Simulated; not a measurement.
# MoP, a composed functional: a self-consistent calculation at fixed positions

Program: an electronic-structure code (development build), plane waves with its own PAW datasets. The cell is strained, with displaced atoms. It was generated, and needn't be a real material.

## Input

Lengths are in Å, energies in eV and positions fractional. Keys for the starting density, mixing and convergence are left out.

```yaml
crystal:
  lattice:
    - [3.261381, -0.001948, -0.0009]
    - [-1.632377, 2.834948, 0.001692]
    - [-0.000891, 0.00142, 3.238577]
  atoms:
    - { symbol: Mo, position: [0.019402, 0.018933, 0.039385] }
    - { symbol: P, position: [0.262056, 0.648676, 0.442027] }
kpoints:
  mp_grid: { grid: [6, 6, 6], shift: [0.5, 0.0, 0.0] }
magnetization:
  spin_polarized: false
scf:
  occupations: { method: fermi_dirac, width: 0.0886 }
  lower_state_search: "off"
hamiltonian:
  pseudopotentials: { kind: paw }
  xc:
    exchange: { pbe: { weight: 1.0, kappa: 0.918, mu: 0.2763 } }
    correlation: lda
basis:
  ecutwfc: 420
```

## Result

- Free energy: -5823.9694 eV per cell, -2911.9847 eV per atom (its zero depends on the PAW datasets)
- Energy extrapolated to zero smearing: -5823.9608 eV per cell
- Valence electrons: 19
- k-points at the start of the run: 108
- Spin: not polarised

Electrons near each atom are the smooth valence density's integral over a sphere (radii in Å: Mo 1.40, P 1.39). The spheres may overlap, only waves up to 11 Å⁻¹ are summed, and the values aren't ionic charges.

| Atom | Electrons |
|---|---|
| Mo 1 | 13.10 |
| P 2 | 5.39 |

Long-wave Fourier components of the smooth valence density, as its integral over the cell times exp(-iG·r), in electrons:

| h k l | d, Å | Re | Im |
|---|---|---|---|
| 0 0 1 | 3.239 | 6.16 | -2.93 |
| 0 1 0 | 2.834 | 6.30 | 0.42 |
| 1 -1 0 | 2.828 | 6.08 | 1.00 |
| 1 0 0 | 2.825 | 7.12 | -2.50 |
| 0 1 1 | 2.134 | 5.05 | -2.04 |
| 0 1 -1 | 2.132 | 4.99 | 0.10 |
| 1 -1 -1 | 2.131 | 5.00 | 0.70 |
| 1 -1 1 | 2.129 | 5.23 | -1.38 |
| 1 0 -1 | 2.129 | 5.13 | 1.15 |
| 1 0 1 | 2.129 | 4.36 | -1.26 |
| 1 -2 0 | 1.636 | 2.62 | 0.30 |
| 1 1 0 | 1.634 | 2.65 | -0.68 |
| 2 -1 0 | 1.631 | 2.68 | -0.37 |
| 0 0 2 | 1.619 | 2.24 | -1.32 |

This state isn't known to be the ground state.
